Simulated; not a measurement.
# Ag2SnKO4, a composed functional: a self-consistent calculation at fixed positions

Program: an electronic-structure code (development build), plane waves with its own PAW datasets. The cell is a known structure type with other elements put in, then strained and with its atoms displaced. It was generated, and needn't be a real material.

## Input

Lengths are in Å, energies in eV and positions fractional. Keys for the starting density, mixing and convergence are left out.

```yaml
crystal:
  lattice:
    - [-2.995111, 2.973939, 3.574395]
    - [3.014871, -3.006863, 3.618314]
    - [3.0026, 3.014353, -3.601842]
  atoms:
    - { symbol: Ag, position: [0.271234, 0.735583, 0.498582] }
    - { symbol: Ag, position: [0.745531, 0.226194, 0.484483] }
    - { symbol: Sn, position: [0.02787, 0.029173, 0.03232] }
    - { symbol: K, position: [0.502868, 0.506808, 0.001212] }
    - { symbol: O, position: [0.045, 0.671212, 0.991485] }
    - { symbol: O, position: [0.314496, 0.297576, 0.325488] }
    - { symbol: O, position: [0.717699, 0.029654, 0.011134] }
    - { symbol: O, position: [0.973131, 0.973183, 0.678228] }
kpoints:
  mp_grid: { grid: [4, 4, 4], shift: [0.5, 0.0, 0.5] }
magnetization:
  spin_polarized: false
scf:
  occupations: { method: fermi_dirac }
  lower_state_search: "off"
hamiltonian:
  pseudopotentials: { kind: paw }
  xc: { exchange: { slater: 0.69, rpw86: 0.31 }, correlation: lda }
basis:
  ecutwfc: 420
```

## Result

- Free energy: -24781.3565 eV per cell, -3097.6696 eV per atom (its zero depends on the PAW datasets)
- Energy extrapolated to zero smearing: -24781.2764 eV per cell
- Valence electrons: 85
- k-points at the start of the run: 32
- Spin: not polarised

Electrons near each atom are the smooth valence density's integral over a sphere (radii in Å: Ag 1.40, Sn 1.40, K 1.40, O 0.95). The spheres may overlap, only waves up to 11 Å⁻¹ are summed, and the values aren't ionic charges.

| Atom | Electrons |
|---|---|
| Ag 1 | 17.82 |
| Ag 2 | 17.85 |
| Sn 3 | 15.40 |
| K 4 | 7.84 |
| O 5 | 5.59 |
| O 6 | 6.03 |
| O 7 | 5.85 |
| O 8 | 5.74 |

Long-wave Fourier components of the smooth valence density, as its integral over the cell times exp(-iG·r), in electrons:

| h k l | d, Å | Re | Im |
|---|---|---|---|
| 0 1 0 | 4.628 | 11.1 | -1.99 |
| 0 1 -1 | 4.623 | 11.2 | 0.46 |
| 1 0 -1 | 4.603 | 12.5 | -1.17 |
| 1 0 0 | 4.581 | 8.42 | -1.84 |
| 0 0 1 | 4.250 | -8.12 | -3.73 |
| 1 -1 0 | 4.239 | -8.48 | 6.03 |
| 1 1 -1 | 3.596 | -16.1 | -2.06 |
| 1 -1 -1 | 3.009 | 28.7 | -2.61 |
| 1 -1 1 | 2.994 | 29.0 | -3.26 |
| 0 2 -1 | 2.756 | 35.8 | -10.4 |
| 1 1 -2 | 2.749 | 35.2 | 11.0 |
| 1 1 0 | 2.742 | 34.7 | 11.3 |
| 2 0 -1 | 2.728 | 32.7 | -17.5 |
| 1 -2 0 | 2.523 | 2.92 | 11.3 |

This state isn't known to be the ground state.
